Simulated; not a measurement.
# Sn4Cu4La2, PBE: a self-consistent calculation at fixed positions

Program: an electronic-structure code (development build), plane waves with its own PAW datasets. The cell is strained, with displaced atoms. It was generated, and needn't be a real material.

## Input

Lengths are in Å, energies in eV and positions fractional. Keys for the starting density, mixing and convergence are left out.

```yaml
crystal:
  lattice:
    - [4.274442, -0.010823, 0.060396]
    - [-0.010823, 4.320177, -0.092707]
    - [0.142182, -0.218248, 10.471745]
  atoms:
    - { symbol: Sn, position: [0.999857, 0.497935, 0.874557] }
    - { symbol: Sn, position: [0.481943, 0.995772, 0.120005] }
    - { symbol: Cu, position: [0.007887, 0.501016, 0.630675] }
    - { symbol: Cu, position: [0.503596, 0.002724, 0.362991] }
    - { symbol: La, position: [0.991431, 0.501629, 0.238216] }
    - { symbol: La, position: [0.506284, 0.001369, 0.75648] }
    - { symbol: Sn, position: [0.005868, 0.004485, 0.503209] }
    - { symbol: Sn, position: [0.503022, 0.504813, 0.50194] }
    - { symbol: Cu, position: [0.002388, 0.006989, 0.000562] }
    - { symbol: Cu, position: [0.497067, 0.48234, 0.000341] }
kpoints:
  mp_grid: { grid: [4, 4, 2], shift: [0.5, 0.5, 0.5] }
magnetization:
  spin_polarized: false
scf:
  occupations: { method: fermi_dirac }
  lower_state_search: "off"
hamiltonian:
  pseudopotentials: { kind: paw }
  xc: pbe
basis:
  ecutwfc: 420
```

## Result

- Free energy: -63101.0447 eV per cell, -6310.1045 eV per atom (its zero depends on the PAW datasets)
- Energy extrapolated to zero smearing: -63100.9623 eV per cell
- Valence electrons: 154
- k-points at the start of the run: 16
- Spin: not polarised

Electrons near each atom are the smooth valence density's integral over a sphere (radii in Å: Sn 1.40, Cu 1.40, La 1.40). The spheres may overlap, only waves up to 11 Å⁻¹ are summed, and the values aren't ionic charges.

| Atom | Electrons |
|---|---|
| Sn 1 | 12.65 |
| Sn 2 | 12.68 |
| Cu 3 | 18.94 |
| Cu 4 | 18.84 |
| La 5 | 8.26 |
| La 6 | 8.26 |
| Sn 7 | 12.56 |
| Sn 8 | 12.56 |
| Cu 9 | 18.86 |
| Cu 10 | 18.86 |

Long-wave Fourier components of the smooth valence density, as its integral over the cell times exp(-iG·r), in electrons:

| h k l | d, Å | Re | Im |
|---|---|---|---|
| 0 0 1 | 10.462 | 6.04 | 0.18 |
| 0 0 2 | 5.231 | 39.0 | -1.57 |
| 0 1 0 | 4.317 | 0.09 | -2.56 |
| 1 0 0 | 4.273 | 0.04 | -1.76 |
| 0 1 -1 | 4.051 | 0.50 | 24.0 |
| 1 0 1 | 3.995 | -0.28 | 25.5 |
| 0 1 1 | 3.933 | 0.70 | -28.5 |
| 1 0 -1 | 3.918 | -0.62 | -27.1 |
| 0 0 3 | 3.487 | 23.7 | 1.40 |
| 0 1 -2 | 3.401 | -1.28 | -15.7 |
| 1 0 2 | 3.355 | -1.47 | -15.0 |
| 1 0 -2 | 3.265 | 2.72 | 12.6 |
| 0 1 2 | 3.263 | 0.13 | 11.1 |
| 1 -1 0 | 3.043 | -7.99 | -0.95 |

This state isn't known to be the ground state.
